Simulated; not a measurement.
# Si9K3, a composed functional: a self-consistent calculation at fixed positions

Program: an electronic-structure code (development build), plane waves with its own PAW datasets. The cell is a known structure type with other elements put in, then strained and with its atoms displaced. It was generated, and needn't be a real material.

## Input

Lengths are in Å, energies in eV and positions fractional. Keys for the starting density, mixing and convergence are left out.

```yaml
crystal:
  lattice:
    - [0.017903, 6.255383, -0.057722]
    - [6.076762, 0.017903, 0.004583]
    - [3.041931, 3.204676, -7.423361]
  atoms:
    - { symbol: Si, position: [0.3912, 0.699113, 0.218508] }
    - { symbol: Si, position: [0.284501, 0.610381, 0.793283] }
    - { symbol: Si, position: [0.39449, 0.072364, 0.20633] }
    - { symbol: Si, position: [0.920785, 0.609472, 0.773617] }
    - { symbol: Si, position: [0.197071, 0.38295, 0.556869] }
    - { symbol: Si, position: [0.555141, 0.764509, 0.444714] }
    - { symbol: Si, position: [0.230001, 0.015196, 0.564566] }
    - { symbol: Si, position: [0.982541, 0.771987, 0.434158] }
    - { symbol: K, position: [0.877899, 0.37987, 0.253278] }
    - { symbol: K, position: [0.608905, 0.127227, 0.749008] }
    - { symbol: K, position: [0.9759, 0.991752, 0.995646] }
    - { symbol: Si, position: [0.487928, 0.492454, 0.018563] }
kpoints:
  mp_grid: { grid: [3, 3, 3], shift: [0.0, 0.0, 0.5] }
magnetization:
  spin_polarized: false
scf:
  occupations: { method: fermi_dirac, width: 0.0308 }
  lower_state_search: "off"
hamiltonian:
  pseudopotentials: { kind: paw }
  xc: { exchange: r2scan, correlation: pbe }
basis:
  ecutwfc: 500
```

## Result

- Free energy: -10373.5051 eV per cell, -864.4588 eV per atom (its zero depends on the PAW datasets)
- Energy extrapolated to zero smearing: -10373.4944 eV per cell
- Valence electrons: 63
- k-points at the start of the run: 14
- Spin: not polarised

Electrons near each atom are the smooth valence density's integral over a sphere (radii in Å: Si 1.40, K 1.40). The spheres may overlap, only waves up to 11 Å⁻¹ are summed, and the values aren't ionic charges.

| Atom | Electrons |
|---|---|
| Si 1 | 3.43 |
| Si 2 | 3.23 |
| Si 3 | 3.36 |
| Si 4 | 3.22 |
| Si 5 | 3.27 |
| Si 6 | 3.12 |
| Si 7 | 3.32 |
| Si 8 | 3.09 |
| K 9 | 7.85 |
| K 10 | 7.85 |
| K 11 | 7.86 |
| Si 12 | 3.26 |

Long-wave Fourier components of the smooth valence density, as its integral over the cell times exp(-iG·r), in electrons:

| h k l | d, Å | Re | Im |
|---|---|---|---|
| 0 0 1 | 7.396 | 1.64 | -0.11 |
| 1 0 1 | 5.799 | 3.02 | -0.71 |
| 1 0 0 | 5.723 | 2.85 | 1.42 |
| 0 1 0 | 5.624 | 2.92 | -1.61 |
| 0 1 1 | 5.618 | 3.95 | 3.49 |
| 1 1 1 | 4.371 | -4.40 | 1.77 |
| 1 -1 0 | 4.346 | -5.29 | -0.22 |
| 1 0 2 | 3.907 | 2.78 | -4.14 |
| 1 0 -1 | 3.838 | 2.06 | 6.74 |
| 0 1 -1 | 3.832 | 2.55 | -6.32 |
| 0 1 2 | 3.826 | 2.56 | 5.77 |
| 1 1 2 | 3.783 | 5.23 | 1.80 |
| 1 -1 1 | 3.770 | 6.04 | 0.74 |
| 1 1 0 | 3.744 | 3.90 | 0.69 |

This state isn't known to be the ground state.
